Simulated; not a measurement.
# Re8, PBE: a self-consistent calculation at fixed positions

Program: an electronic-structure code (development build), plane waves with its own PAW datasets. The cell is strained, with displaced atoms. It was generated, and needn't be a real material.

## Input

Lengths are in Å, energies in eV and positions fractional. Keys for the starting density, mixing and convergence are left out.

```yaml
crystal:
  lattice:
    - [-1.941029, 3.889199, 1.921348]
    - [3.879247, 0.002421, 3.835042]
    - [1.952815, 3.898564, -1.928291]
  atoms:
    - { symbol: Re, position: [0.996407, 0.994379, 0.989445] }
    - { symbol: Re, position: [0.99662, 0.507761, 0.000767] }
    - { symbol: Re, position: [0.516604, 0.511906, 0.488674] }
    - { symbol: Re, position: [0.515482, 0.748953, 0.972674] }
    - { symbol: Re, position: [0.510186, 0.0074, 0.498257] }
    - { symbol: Re, position: [0.513765, 0.265446, 0.992532] }
    - { symbol: Re, position: [0.008485, 0.257292, 0.496419] }
    - { symbol: Re, position: [0.010351, 0.73388, 0.493154] }
kpoints:
  mp_grid: { grid: [4, 4, 4], shift: [0.5, 0.5, 0.0] }
magnetization:
  spin_polarized: false
scf:
  occupations: { method: fermi_dirac }
  lower_state_search: "off"
hamiltonian:
  pseudopotentials: { kind: paw }
  xc: pbe
basis:
  ecutwfc: 420
```

## Result

- Free energy: -86943.8190 eV per cell, -10867.9774 eV per atom (its zero depends on the PAW datasets)
- Energy extrapolated to zero smearing: -86943.7123 eV per cell
- Valence electrons: 120
- k-points at the start of the run: 32
- Spin: not polarised

Electrons near each atom are the smooth valence density's integral over a sphere (radii in Å: Re 1.40). The spheres may overlap, only waves up to 11 Å⁻¹ are summed, and the values aren't ionic charges.

| Atom | Electrons |
|---|---|
| Re 1 | 13.96 |
| Re 2 | 14.10 |
| Re 3 | 14.10 |
| Re 4 | 14.07 |
| Re 5 | 13.96 |
| Re 6 | 14.00 |
| Re 7 | 14.01 |
| Re 8 | 14.08 |

Long-wave Fourier components of the smooth valence density, as its integral over the cell times exp(-iG·r), in electrons:

| h k l | d, Å | Re | Im |
|---|---|---|---|
| 0 1 0 | 5.455 | -3.08 | 1.40 |
| 0 0 1 | 4.486 | -0.16 | 1.51 |
| 1 0 0 | 4.472 | 0.14 | 3.17 |
| 1 0 1 | 3.894 | -0.02 | 0.39 |
| 0 1 1 | 3.482 | -0.60 | 1.75 |
| 1 -1 0 | 3.473 | -0.40 | -0.83 |
| 0 1 -1 | 3.448 | 1.32 | -0.75 |
| 1 1 0 | 3.443 | -0.53 | 0.08 |
| 1 1 1 | 3.171 | 3.23 | 1.40 |
| 1 -1 1 | 3.168 | 1.13 | -0.60 |
| 1 0 -1 | 2.738 | 0.24 | 2.38 |
| 0 2 0 | 2.727 | 0.16 | -1.49 |
| 1 -1 -1 | 2.458 | 2.70 | -0.91 |
| 1 1 -1 | 2.436 | 0.69 | 0.89 |

This state isn't known to be the ground state.
